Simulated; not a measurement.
# Cu2W2As8, LDA: a self-consistent calculation at fixed positions

Program: an electronic-structure code (development build), plane waves with its own PAW datasets. The cell is a known structure type with other elements put in, at an estimated volume. It was generated, and needn't be a real material.

## Input

Lengths are in Å, energies in eV and positions fractional. Keys for the starting density, mixing and convergence are left out.

```yaml
crystal:
  lattice:
    - [5.853299, 0.0, 0.0]
    - [0.911746, 7.207084, 0.0]
    - [-0.25859, -0.141447, 6.066996]
  atoms:
    - { symbol: Cu, position: [0.4962, 0.6621, 0.2362] }
    - { symbol: Cu, position: [0.5038, 0.3379, 0.7638] }
    - { symbol: W, position: [0.0166, 0.1745, 0.267] }
    - { symbol: W, position: [0.9834, 0.8255, 0.733] }
    - { symbol: As, position: [0.2481, 0.3556, 0.4171] }
    - { symbol: As, position: [0.7519, 0.6444, 0.5829] }
    - { symbol: As, position: [0.2243, 0.8769, 0.4324] }
    - { symbol: As, position: [0.7757, 0.1231, 0.5676] }
    - { symbol: As, position: [0.7293, 0.3859, 0.0956] }
    - { symbol: As, position: [0.2707, 0.6141, 0.9044] }
    - { symbol: As, position: [0.7845, 0.9036, 0.0512] }
    - { symbol: As, position: [0.2155, 0.0964, 0.9488] }
kpoints:
  mp_grid: { grid: [3, 3, 3], shift: [0.0, 0.5, 0.5] }
magnetization:
  spin_polarized: false
scf:
  occupations: { method: fermi_dirac }
  lower_state_search: "off"
hamiltonian:
  pseudopotentials: { kind: paw }
  xc: lda
basis:
  ecutwfc: 420
```

## Result

- Free energy: -71553.4396 eV per cell, -5962.7866 eV per atom (its zero depends on the PAW datasets)
- Energy extrapolated to zero smearing: -71553.2980 eV per cell
- Valence electrons: 186
- k-points at the start of the run: 14
- Spin: not polarised

Electrons near each atom are the smooth valence density's integral over a sphere (radii in Å: Cu 1.40, W 1.40, As 1.40). The spheres may overlap, only waves up to 11 Å⁻¹ are summed, and the values aren't ionic charges.

| Atom | Electrons |
|---|---|
| Cu 1 | 18.63 |
| Cu 2 | 18.63 |
| W 3 | 13.10 |
| W 4 | 13.10 |
| As 5 | 14.27 |
| As 6 | 14.27 |
| As 7 | 14.13 |
| As 8 | 14.13 |
| As 9 | 14.11 |
| As 10 | 14.11 |
| As 11 | 14.03 |
| As 12 | 14.03 |

Long-wave Fourier components of the smooth valence density, as its integral over the cell times exp(-iG·r), in electrons:

| h k l | d, Å | Re | Im |
|---|---|---|---|
| 0 1 0 | 7.205 | -2.97 | 0.00 |
| 0 0 1 | 6.067 | 0.39 | 0.00 |
| 1 0 0 | 5.803 | -5.10 | 0.00 |
| 1 1 0 | 4.822 | 35.7 | 0.00 |
| 0 1 -1 | 4.695 | -4.01 | 0.00 |
| 0 1 1 | 4.588 | 1.04 | 0.00 |
| 1 0 -1 | 4.278 | -2.67 | 0.00 |
| 1 -1 0 | 4.267 | 36.8 | 0.00 |
| 1 0 1 | 4.113 | -10.0 | 0.00 |
| 1 1 -1 | 3.867 | 50.5 | 0.00 |
| 1 1 1 | 3.689 | -38.0 | 0.00 |
| 0 2 0 | 3.603 | -18.4 | 0.00 |
| 1 -1 -1 | 3.515 | -32.7 | 0.00 |
| 1 -1 1 | 3.466 | 36.8 | 0.00 |

This state isn't known to be the ground state.
